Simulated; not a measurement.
# NaSn2As2, PBE: a self-consistent calculation at fixed positions

Program: an electronic-structure code (development build), plane waves with its own PAW datasets. The cell matches entry 1008731 of the Crystallography Open Database, at 1.032 times its volume per atom.

## Input

Lengths are in Å, energies in eV and positions fractional. Keys for the starting density, mixing and convergence are left out.

```yaml
crystal:
  lattice:
    - [4.048179, 0.0, 0.0]
    - [-2.02409, 3.505829, 0.0]
    - [-2.02409, 1.168606, 9.290461]
  atoms:
    - { symbol: Na, position: [0.0, 0.0, 0.0] }
    - { symbol: Sn, position: [0.2103, 0.7897, 0.6309] }
    - { symbol: Sn, position: [0.7897, 0.2103, 0.3691] }
    - { symbol: As, position: [0.4074, 0.5926, 0.2222] }
    - { symbol: As, position: [0.5926, 0.4074, 0.7778] }
kpoints:
  mp_grid: { grid: [5, 5, 2], shift: [0.5, 0.5, 0.0] }
magnetization:
  spin_polarized: false
scf:
  occupations: { method: gaussian, width: 0.1213 }
  lower_state_search: "off"
hamiltonian:
  pseudopotentials: { kind: paw }
  xc: pbe
basis:
  ecutwfc: 420
```

## Result

- Free energy: -23248.4131 eV per cell, -4649.6826 eV per atom (its zero depends on the PAW datasets)
- Energy extrapolated to zero smearing: -23248.4052 eV per cell
- Valence electrons: 67
- k-points at the start of the run: 18
- Spin: not polarised

Electrons near each atom are the smooth valence density's integral over a sphere (radii in Å: Na 1.40, Sn 1.40, As 1.40). The spheres may overlap, only waves up to 11 Å⁻¹ are summed, and the values aren't ionic charges.

| Atom | Electrons |
|---|---|
| Na 1 | 8.24 |
| Sn 2 | 12.20 |
| Sn 3 | 12.20 |
| As 4 | 14.04 |
| As 5 | 14.04 |

Long-wave Fourier components of the smooth valence density, as its integral over the cell times exp(-iG·r), in electrons:

| h k l | d, Å | Re | Im |
|---|---|---|---|
| 0 0 1 | 9.290 | -4.22 | 0.00 |
| 0 0 2 | 4.645 | -17.4 | 0.00 |
| 1 0 0 | 3.478 | -6.92 | 0.00 |
| 1 -1 -1 | 3.478 | -6.93 | 0.00 |
| 0 1 0 | 3.478 | -6.92 | 0.00 |
| 1 0 -1 | 3.400 | -0.20 | 0.00 |
| 1 -1 0 | 3.400 | -0.18 | 0.00 |
| 0 1 1 | 3.400 | -0.20 | 0.00 |
| 1 0 1 | 3.132 | 1.62 | 0.00 |
| 1 -1 -2 | 3.132 | 1.64 | 0.00 |
| 0 1 -1 | 3.132 | 1.62 | 0.00 |
| 0 0 3 | 3.097 | 9.39 | 0.00 |
| 1 0 -2 | 2.968 | 41.3 | 0.00 |
| 0 1 2 | 2.968 | 41.3 | 0.00 |

This state isn't known to be the ground state.
